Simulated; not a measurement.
# Au3RbSe2, r2SCAN: a self-consistent calculation at fixed positions

Program: an electronic-structure code (development build), plane waves with its own PAW datasets. The cell matches entry 1510509 of the Crystallography Open Database, at 1.015 times its volume per atom.

## Input

Lengths are in Å, energies in eV and positions fractional. Keys for the starting density, mixing and convergence are left out.

```yaml
crystal:
  lattice:
    - [6.142103, 0.0, 0.0]
    - [-3.071052, 5.31922, 0.0]
    - [0.0, 0.0, 5.24973]
  atoms:
    - { symbol: Au, position: [0.5, 0.0, 0.0] }
    - { symbol: Au, position: [0.0, 0.5, 0.0] }
    - { symbol: Au, position: [0.5, 0.5, 0.0] }
    - { symbol: Rb, position: [0.0, 0.0, 0.5] }
    - { symbol: Se, position: [0.6667, 0.3333, 0.325] }
    - { symbol: Se, position: [0.3333, 0.6667, 0.675] }
kpoints:
  mp_grid: { grid: [4, 4, 4], shift: [0.0, 0.0, 0.5] }
magnetization:
  spin_polarized: false
scf:
  occupations: { method: fermi_dirac }
  lower_state_search: "off"
hamiltonian:
  pseudopotentials: { kind: paw }
  xc: r2scan
basis:
  ecutwfc: 500
```

## Result

- Free energy: -53727.7427 eV per cell, -8954.6238 eV per atom (its zero depends on the PAW datasets)
- Energy extrapolated to zero smearing: -53727.7427 eV per cell
- Valence electrons: 98
- k-points at the start of the run: 20
- Spin: not polarised

Electrons near each atom are the smooth valence density's integral over a sphere (radii in Å: Au 1.40, Rb 1.40, Se 1.40). The spheres may overlap, only waves up to 11 Å⁻¹ are summed, and the values aren't ionic charges.

| Atom | Electrons |
|---|---|
| Au 1 | 17.90 |
| Au 2 | 17.90 |
| Au 3 | 17.90 |
| Rb 4 | 7.44 |
| Se 5 | 15.21 |
| Se 6 | 15.21 |

Long-wave Fourier components of the smooth valence density, as its integral over the cell times exp(-iG·r), in electrons:

| h k l | d, Å | Re | Im |
|---|---|---|---|
| 0 1 0 | 5.319 | -23.4 | 0.00 |
| 1 0 0 | 5.319 | -23.4 | 0.00 |
| 1 -1 0 | 5.319 | -23.4 | 0.00 |
| 0 0 1 | 5.250 | 28.9 | 0.00 |
| 0 1 1 | 3.736 | -32.3 | 0.00 |
| 0 1 -1 | 3.736 | 5.47 | 0.00 |
| 1 0 1 | 3.736 | 5.47 | 0.00 |
| 1 0 -1 | 3.736 | -32.3 | 0.00 |
| 1 -1 1 | 3.736 | -32.3 | 0.00 |
| 1 -1 -1 | 3.736 | 5.47 | 0.00 |
| 1 1 0 | 3.071 | 14.2 | 0.00 |
| 2 -1 0 | 3.071 | 14.2 | 0.00 |
| 1 -2 0 | 3.071 | 14.2 | 0.00 |
| 0 2 0 | 2.660 | 24.9 | 0.00 |

This state isn't known to be the ground state.
